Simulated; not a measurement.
# P3Ag3Ca3, PBE: a self-consistent calculation at fixed positions

Program: an electronic-structure code (development build), plane waves with its own PAW datasets. The cell is strained, with displaced atoms. It was generated, and needn't be a real material.

## Input

Lengths are in Å, energies in eV and positions fractional. Keys for the starting density, mixing and convergence are left out.

```yaml
crystal:
  lattice:
    - [7.07484, -0.001671, 0.002193]
    - [-3.538867, 6.124299, -0.002247]
    - [0.001299, -0.000787, 4.188874]
  atoms:
    - { symbol: P, position: [0.324871, 0.659369, 0.111631] }
    - { symbol: P, position: [0.66019, 0.354564, 0.974202] }
    - { symbol: Ag, position: [0.265773, 0.965045, 0.001871] }
    - { symbol: Ag, position: [0.723044, 0.724921, 0.03296] }
    - { symbol: Ag, position: [0.05138, 0.270384, 0.016506] }
    - { symbol: Ca, position: [0.608306, 0.989019, 0.547915] }
    - { symbol: Ca, position: [0.41, 0.4297, 0.520559] }
    - { symbol: Ca, position: [0.997577, 0.565455, 0.422542] }
    - { symbol: P, position: [0.024387, 0.004167, 0.510161] }
kpoints:
  mp_grid: { grid: [3, 3, 4], shift: [0.0, 0.0, 0.5] }
magnetization:
  spin_polarized: false
scf:
  occupations: { method: fermi_dirac, width: 0.0227 }
  lower_state_search: "off"
hamiltonian:
  pseudopotentials: { kind: paw }
  xc: pbe
basis:
  ecutwfc: 420
```

## Result

- Free energy: -30494.6195 eV per cell, -3388.2911 eV per atom (its zero depends on the PAW datasets)
- Energy extrapolated to zero smearing: -30494.6195 eV per cell
- Valence electrons: 102
- k-points at the start of the run: 18
- Spin: not polarised

Electrons near each atom are the smooth valence density's integral over a sphere (radii in Å: P 1.39, Ag 1.40, Ca 1.40). The spheres may overlap, only waves up to 11 Å⁻¹ are summed, and the values aren't ionic charges.

| Atom | Electrons |
|---|---|
| P 1 | 4.80 |
| P 2 | 4.53 |
| Ag 3 | 18.11 |
| Ag 4 | 18.15 |
| Ag 5 | 18.13 |
| Ca 6 | 8.48 |
| Ca 7 | 8.62 |
| Ca 8 | 8.66 |
| P 9 | 4.39 |

Long-wave Fourier components of the smooth valence density, as the integral over the cell of the density times exp(-iG·r), in electrons:

| h k l | d, Å | Re | Im |
|---|---|---|---|
| 1 -1 0 | 6.127 | 10.1 | 3.13 |
| 1 0 0 | 6.125 | 6.39 | -5.45 |
| 0 1 0 | 6.123 | 4.22 | 4.05 |
| 0 0 1 | 4.189 | 27.5 | -6.53 |
| 2 -1 0 | 3.537 | -10.9 | 18.6 |
| 1 -2 0 | 3.537 | -22.0 | -13.1 |
| 1 1 0 | 3.535 | -18.0 | -19.9 |
| 1 -1 1 | 3.459 | 11.5 | -2.48 |
| 1 0 1 | 3.458 | 9.09 | -9.85 |
| 0 1 -1 | 3.458 | 5.08 | -2.62 |
| 1 0 -1 | 3.457 | 9.56 | 0.75 |
| 1 -1 -1 | 3.457 | 10.5 | -2.25 |
| 0 1 1 | 3.457 | 14.0 | 7.56 |
| 2 -2 0 | 3.064 | -0.23 | 12.0 |

This state isn't known to be the ground state.
